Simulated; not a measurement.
# O2Na2H2, a composed functional: a self-consistent calculation at fixed positions

Program: an electronic-structure code (development build), plane waves with its own PAW datasets. The cell is strained, with displaced atoms. It was generated, and needn't be a real material.

## Input

Lengths are in Å, energies in eV and positions fractional. Keys for the starting density, mixing and convergence are left out.

```yaml
crystal:
  lattice:
    - [3.383019, -0.014389, -0.084644]
    - [-0.014364, 3.34974, 0.01036]
    - [1.214428, 0.011487, 5.530909]
  atoms:
    - { symbol: O, position: [0.924198, 0.255738, 0.232385] }
    - { symbol: O, position: [0.064959, 0.752501, 0.771091] }
    - { symbol: Na, position: [0.495146, 0.24253, 0.827214] }
    - { symbol: Na, position: [0.508281, 0.756174, 0.175553] }
    - { symbol: H, position: [0.658419, 0.251051, 0.383542] }
    - { symbol: H, position: [0.325204, 0.747081, 0.612129] }
kpoints:
  mp_grid: { grid: [4, 4, 2], shift: [0, 0, 0] }
magnetization:
  spin_polarized: false
scf:
  occupations: { method: fermi_dirac }
hamiltonian:
  pseudopotentials: { kind: paw }
  xc: { exchange: pbe, correlation: pbe, exx: { coeff: 0.144 } }
basis:
  ecutwfc: 420
```

## Result

The hybrid ran on the mesh above. Its free energy and density were then corrected to a 5×5×3 mesh, by adding the change that a PBE run showed between the two meshes.

- Free energy: -4140.3490 eV per cell, -690.0582 eV per atom (its zero depends on the PAW datasets)
- Valence electrons: 32
- k-points at the start of the run: 20
- Spin: not polarised

Electrons near each atom are the smooth valence density's integral over a sphere (radii in Å: O 0.95, Na 1.40, H 0.66). The spheres may overlap, only waves up to 11 Å⁻¹ are summed, and the values aren't ionic charges.

| Atom | Electrons |
|---|---|
| O 1 | 5.68 |
| O 2 | 5.67 |
| Na 3 | 8.43 |
| Na 4 | 8.45 |
| H 5 | 0.79 |
| H 6 | 0.76 |

Long-wave Fourier components of the smooth valence density, as its integral over the cell times exp(-iG·r), in electrons:

| h k l | d, Å | Re | Im |
|---|---|---|---|
| 0 0 1 | 5.559 | 7.51 | -0.09 |
| 0 1 0 | 3.350 | 0.48 | 0.00 |
| 1 0 0 | 3.322 | -5.43 | 0.43 |
| 1 0 1 | 3.125 | 0.33 | 0.29 |
| 0 1 1 | 2.877 | 2.48 | 0.25 |
| 0 1 -1 | 2.862 | -1.98 | -0.28 |
| 0 0 2 | 2.780 | -15.9 | 0.32 |
| 1 0 -1 | 2.640 | -9.18 | -0.11 |
| 1 -1 0 | 2.370 | -4.00 | -0.23 |
| 1 0 2 | 2.365 | 1.00 | -0.34 |
| 1 1 0 | 2.348 | 2.82 | 0.06 |
| 1 -1 1 | 2.292 | 16.5 | 0.06 |
| 1 1 1 | 2.279 | -16.9 | 0.15 |
| 0 1 2 | 2.145 | 8.11 | -0.03 |

This state isn't known to be the ground state.
